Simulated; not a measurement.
# CsCdCl2I, RPBE: a self-consistent calculation at fixed positions

Program: an electronic-structure code (development build), plane waves with its own PAW datasets. The cell is a crystal's, with a point defect. It was generated, and needn't be a real material.

## Input

Lengths are in Å, energies in eV and positions fractional. Keys for the starting density, mixing and convergence are left out.

```yaml
crystal:
  lattice:
    - [5.484695, 0.03309, 0.006881]
    - [0.03309, 5.37135, -0.020723]
    - [0.006881, -0.020723, 5.341884]
  atoms:
    - { symbol: Cs, position: [0.021202, 0.012575, 0.959533] }
    - { symbol: Cd, position: [0.514418, 0.520217, 0.51446] }
    - { symbol: Cl, position: [0.963199, 0.520591, 0.49978] }
    - { symbol: Cl, position: [0.47775, 0.964181, 0.524881] }
    - { symbol: I, position: [0.491948, 0.455887, 0.010481] }
kpoints:
  mp_grid: { grid: [4, 4, 4], shift: [0.5, 0.5, 0.0] }
magnetization:
  spin_polarized: false
scf:
  occupations: { method: gaussian, width: 0.0319 }
  lower_state_search: "off"
hamiltonian:
  pseudopotentials: { kind: paw }
  xc: rpbe
basis:
  ecutwfc: 420
```

## Result

- Free energy: -23637.1834 eV per cell, -4727.4367 eV per atom (its zero depends on the PAW datasets)
- Energy extrapolated to zero smearing: -23637.1834 eV per cell
- Valence electrons: 60
- k-points at the start of the run: 32
- Spin: not polarised

Electrons near each atom are the smooth valence density's integral over a sphere (radii in Å: Cs 1.40, Cd 1.40, Cl 1.28, I 1.40). The spheres may overlap, only waves up to 11 Å⁻¹ are summed, and the values aren't ionic charges.

| Atom | Electrons |
|---|---|
| Cs 1 | 6.71 |
| Cd 2 | 18.78 |
| Cl 3 | 6.26 |
| Cl 4 | 6.29 |
| I 5 | 15.24 |

Long-wave Fourier components of the smooth valence density, as its integral over the cell times exp(-iG·r), in electrons:

| h k l | d, Å | Re | Im |
|---|---|---|---|
| 1 0 0 | 5.484 | -25.5 | 0.55 |
| 0 1 0 | 5.371 | -24.7 | -0.14 |
| 0 0 1 | 5.342 | -8.48 | 3.05 |
| 1 1 0 | 3.861 | 21.8 | -2.54 |
| 1 0 1 | 3.832 | 7.41 | -3.22 |
| 1 0 -1 | 3.822 | 7.22 | -2.80 |
| 1 -1 0 | 3.814 | 22.4 | -3.65 |
| 0 1 -1 | 3.802 | 8.29 | -8.43 |
| 0 1 1 | 3.773 | 7.31 | -5.99 |
| 1 1 -1 | 3.135 | 5.97 | 6.61 |
| 1 1 1 | 3.124 | 7.67 | 8.25 |
| 1 -1 1 | 3.115 | 6.60 | -1.20 |
| 1 -1 -1 | 3.093 | 6.90 | -2.80 |
| 2 0 0 | 2.742 | 29.8 | 0.27 |

This state isn't known to be the ground state.
